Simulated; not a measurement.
# Fe2In4Se8, r2SCAN: a self-consistent calculation at fixed positions

Program: an electronic-structure code (development build), plane waves with its own PAW datasets. The cell is a known structure type with other elements put in, at an estimated volume. It was generated, and needn't be a real material.

## Input

Lengths are in Å, energies in eV and positions fractional. Keys for the starting density, mixing and convergence are left out.

```yaml
crystal:
  lattice:
    - [0.0, 5.50904, 5.50904]
    - [5.50904, 0.0, 5.50904]
    - [5.50904, 5.50904, 0.0]
  atoms:
    - { symbol: Fe, position: [0.0, 0.0, 0.0] }
    - { symbol: Fe, position: [0.25, 0.25, 0.25] }
    - { symbol: In, position: [0.625, 0.625, 0.625] }
    - { symbol: In, position: [0.125, 0.625, 0.625] }
    - { symbol: In, position: [0.625, 0.625, 0.125] }
    - { symbol: In, position: [0.625, 0.125, 0.625] }
    - { symbol: Se, position: [0.384, 0.384, 0.384] }
    - { symbol: Se, position: [0.402, 0.866, 0.866] }
    - { symbol: Se, position: [0.384, 0.384, 0.848] }
    - { symbol: Se, position: [0.866, 0.402, 0.866] }
    - { symbol: Se, position: [0.848, 0.384, 0.384] }
    - { symbol: Se, position: [0.866, 0.866, 0.866] }
    - { symbol: Se, position: [0.384, 0.848, 0.384] }
    - { symbol: Se, position: [0.866, 0.866, 0.402] }
kpoints:
  mp_grid: { grid: [3, 3, 3], shift: [0.0, 0.0, 0.0] }
magnetization:
  spin_polarized: false
scf:
  occupations: { method: fermi_dirac, width: 0.0462 }
  lower_state_search: "off"
hamiltonian:
  pseudopotentials: { kind: paw }
  xc: r2scan
basis:
  ecutwfc: 500
```

## Result

- Free energy: -75245.7614 eV per cell, -5374.6972 eV per atom (its zero depends on the PAW datasets)
- Energy extrapolated to zero smearing: -75245.7012 eV per cell
- Valence electrons: 212
- k-points at the start of the run: 4
- Spin: not polarised

Electrons near each atom are the smooth valence density's integral over a sphere (radii in Å: Fe 1.40, In 1.40, Se 1.40). The spheres may overlap, only waves up to 11 Å⁻¹ are summed, and the values aren't ionic charges.

| Atom | Electrons |
|---|---|
| Fe 1 | 15.19 |
| Fe 2 | 15.19 |
| In 3 | 11.52 |
| In 4 | 11.52 |
| In 5 | 11.52 |
| In 6 | 11.52 |
| Se 7 | 15.16 |
| Se 8 | 15.16 |
| Se 9 | 15.16 |
| Se 10 | 15.16 |
| Se 11 | 15.16 |
| Se 12 | 15.16 |
| Se 13 | 15.16 |
| Se 14 | 15.16 |

Long-wave Fourier components of the smooth valence density, as its integral over the cell times exp(-iG·r), in electrons:

| h k l | d, Å | Re | Im |
|---|---|---|---|
| 0 0 1 | 6.361 | -8.11 | 8.11 |
| 0 1 0 | 6.361 | -8.11 | 8.11 |
| 1 0 0 | 6.361 | -8.11 | 8.11 |
| 1 1 1 | 6.361 | -8.11 | -8.11 |
| 0 1 -1 | 3.896 | 26.9 | 0.00 |
| 1 0 -1 | 3.896 | 26.9 | 0.00 |
| 1 1 2 | 3.896 | 26.9 | 0.00 |
| 1 2 1 | 3.896 | 26.9 | 0.00 |
| 1 -1 0 | 3.896 | 26.9 | 0.00 |
| 2 1 1 | 3.896 | 26.9 | 0.00 |
| 0 1 2 | 3.322 | 21.7 | 21.7 |
| 0 2 1 | 3.322 | 21.7 | 21.7 |
| 1 0 2 | 3.322 | 21.7 | 21.7 |
| 1 1 -1 | 3.322 | 21.7 | -21.7 |

This state isn't known to be the ground state.
